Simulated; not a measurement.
# Ag6Te4Rb, r2SCAN: a self-consistent calculation at fixed positions

Program: an electronic-structure code (development build), plane waves with its own PAW datasets. The cell is a crystal's, with a point defect. It was generated, and needn't be a real material.

## Input

Lengths are in Å, energies in eV and positions fractional. Keys for the starting density, mixing and convergence are left out.

```yaml
crystal:
  lattice:
    - [0.022082, 4.633429, 0.027038]
    - [8.632698, -2.274756, -0.04295]
    - [3.562383, -0.032235, -8.278822]
  atoms:
    - { symbol: Ag, position: [0.686512, 0.34319, 0.557657] }
    - { symbol: Ag, position: [0.367988, 0.626267, 0.476673] }
    - { symbol: Te, position: [0.5386, 0.055492, 0.771443] }
    - { symbol: Te, position: [0.473386, 0.936968, 0.198299] }
    - { symbol: Te, position: [0.179463, 0.348709, 0.352685] }
    - { symbol: Te, position: [0.902433, 0.605647, 0.688927] }
    - { symbol: Ag, position: [0.046194, 0.098329, 0.597974] }
    - { symbol: Ag, position: [0.959035, 0.860807, 0.467667] }
    - { symbol: Rb, position: [0.839763, 0.727668, 0.049627] }
    - { symbol: Ag, position: [0.581921, 0.179373, 0.37291] }
    - { symbol: Ag, position: [0.456524, 0.806912, 0.63466] }
kpoints:
  mp_grid: { grid: [4, 3, 2], shift: [0.0, 0.0, 0.5] }
magnetization:
  spin_polarized: false
scf:
  occupations: { method: cold, width: 0.0112 }
  lower_state_search: "off"
hamiltonian:
  pseudopotentials: { kind: paw }
  xc: r2scan
basis:
  ecutwfc: 500
```

## Result

- Free energy: -76880.6304 eV per cell, -6989.1482 eV per atom (its zero depends on the PAW datasets)
- Energy extrapolated to zero smearing: -76880.6304 eV per cell
- Valence electrons: 187
- k-points at the start of the run: 12
- Spin: not polarised

Electrons near each atom are the smooth valence density's integral over a sphere (radii in Å: Ag 1.40, Te 1.40, Rb 1.40). The spheres may overlap, only waves up to 11 Å⁻¹ are summed, and the values aren't ionic charges.

| Atom | Electrons |
|---|---|
| Ag 1 | 18.22 |
| Ag 2 | 18.11 |
| Te 3 | 14.25 |
| Te 4 | 14.06 |
| Te 5 | 14.31 |
| Te 6 | 14.33 |
| Ag 7 | 18.33 |
| Ag 8 | 18.31 |
| Rb 9 | 7.46 |
| Ag 10 | 18.12 |
| Ag 11 | 18.23 |

Long-wave Fourier components of the smooth valence density, as its integral over the cell times exp(-iG·r), in electrons:

| h k l | d, Å | Re | Im |
|---|---|---|---|
| 0 0 1 | 8.266 | -90.9 | 11.1 |
| 0 1 0 | 7.928 | 23.7 | 7.22 |
| 0 1 1 | 7.375 | -9.60 | 9.30 |
| 0 1 -1 | 4.839 | 14.9 | 6.21 |
| 0 1 2 | 4.466 | 9.58 | 2.11 |
| 1 0 0 | 4.463 | -20.7 | 7.77 |
| 1 -1 0 | 4.431 | -21.0 | -1.15 |
| 0 2 1 | 4.305 | 42.0 | 6.69 |
| 0 0 2 | 4.133 | 14.5 | -18.1 |
| 1 -1 -1 | 4.122 | -11.9 | -0.72 |
| 1 0 1 | 4.104 | -13.5 | 10.5 |
| 0 2 0 | 3.964 | -13.8 | -3.26 |
| 1 0 -1 | 3.772 | 11.7 | -3.51 |
| 1 -1 1 | 3.720 | 3.81 | -9.32 |

This state isn't known to be the ground state.
